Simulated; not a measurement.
# Sr4Ru2O8, PBE +U: a self-consistent calculation at fixed positions

Program: an electronic-structure code (development build), plane waves with its own PAW datasets. The cell matches entry 1542588 of the Crystallography Open Database, at 1.008 times its volume per atom.

## Input

Lengths are in Å, energies in eV and positions fractional. Keys for the starting density, mixing and convergence are left out.

```yaml
crystal:
  lattice:
    - [0.0, 0.0, 12.7361514]
    - [-3.88140782, 3.88140782, 0.0]
    - [1.94070391, 1.94070391, -6.3680757]
  symmetry: { detect: false, time_reversal: true }
  atoms:
    - { symbol: Sr, position: [0.3538, 0.0, 0.0] }
    - { symbol: Sr, position: [0.8538, 0.5, 0.0] }
    - { symbol: Sr, position: [0.1462, 0.5, 0.0] }
    - { symbol: Sr, position: [0.6462, 0.0, 0.0] }
    - { symbol: Ru, position: [0.0, 0.0, 0.0], spin: 2.0 }
    - { symbol: Ru, position: [0.5, 0.5, 0.0], spin: 2.0 }
    - { symbol: O, position: [0.25, 0.25, 0.5] }
    - { symbol: O, position: [0.75, 0.75, 0.5] }
    - { symbol: O, position: [0.25, 0.75, 0.5] }
    - { symbol: O, position: [0.75, 0.25, 0.5] }
    - { symbol: O, position: [0.163, 0.0, 0.0] }
    - { symbol: O, position: [0.663, 0.5, 0.0] }
    - { symbol: O, position: [0.337, 0.5, 0.0] }
    - { symbol: O, position: [0.837, 0.0, 0.0] }
kpoints:
  mp_grid: { grid: [4, 4, 7], shift: [0.5, 0.0, 0.5] }
magnetization:
  spin_polarized: true
scf:
  occupations: { method: fermi_dirac }
  lower_state_search: standard
hamiltonian:
  pseudopotentials: { kind: paw }
  xc: pbe
  hubbard:
    projectors: all-electron-ortho-atomic
    sites: [{ species: Ru, l: d, u_eff: 3.05 }]
basis:
  ecutwfc: 420
```

## Result

- Free energy: -30477.9710 eV per cell, -2176.9979 eV per atom (its zero depends on the PAW datasets)
- Energy extrapolated to zero smearing: -30477.9593 eV per cell
- Valence electrons: 120
- k-points at the start of the run: 56
- Spin: collinear
- Total spin moment of the cell: about 0.0 μB

Electrons near each atom are the smooth valence density's integral over a sphere (radii in Å: Sr 1.40, Ru 1.40, O 0.95). The spheres may overlap, only waves up to 11 Å⁻¹ are summed, and the values aren't ionic charges. The spin moments are the program's own, from other spheres that don't overlap.

| Atom | Electrons | Spin moment, μB |
|---|---|---|
| Sr 1 | 8.10 | 0.00 |
| Sr 2 | 8.10 | 0.00 |
| Sr 3 | 8.10 | 0.00 |
| Sr 4 | 8.10 | 0.00 |
| Ru 5 | 15.82 | 0.94 |
| Ru 6 | 15.82 | -0.94 |
| O 7 | 5.78 | -0.09 |
| O 8 | 5.78 | -0.09 |
| O 9 | 5.78 | 0.09 |
| O 10 | 5.78 | 0.09 |
| O 11 | 5.63 | 0.02 |
| O 12 | 5.63 | -0.02 |
| O 13 | 5.63 | -0.02 |
| O 14 | 5.63 | 0.02 |

Long-wave Fourier components of the smooth valence density, as its integral over the cell times exp(-iG·r), in electrons:

| h k l | d, Å | Re | Im |
|---|---|---|---|
| 2 0 -1 | 6.368 | 31.5 | 0.00 |
| 1 1 0 | 3.713 | 18.7 | 0.00 |
| 1 1 -1 | 3.713 | 18.7 | 0.00 |
| 1 -1 0 | 3.713 | 18.7 | 0.00 |
| 1 -1 -1 | 3.713 | 18.7 | 0.00 |
| 4 0 -2 | 3.184 | 10.2 | 0.00 |
| 3 1 -2 | 2.865 | 16.8 | 0.00 |
| 3 1 -1 | 2.865 | 16.8 | 0.00 |
| 3 -1 -2 | 2.865 | 16.8 | 0.00 |
| 3 -1 -1 | 2.865 | 16.8 | 0.00 |
| 0 2 0 | 2.745 | 34.3 | 0.00 |
| 0 0 1 | 2.745 | 34.2 | 0.00 |
| 2 0 0 | 2.520 | -11.1 | 0.00 |
| 2 0 -2 | 2.520 | -11.1 | 0.00 |

This state isn't known to be the ground state.
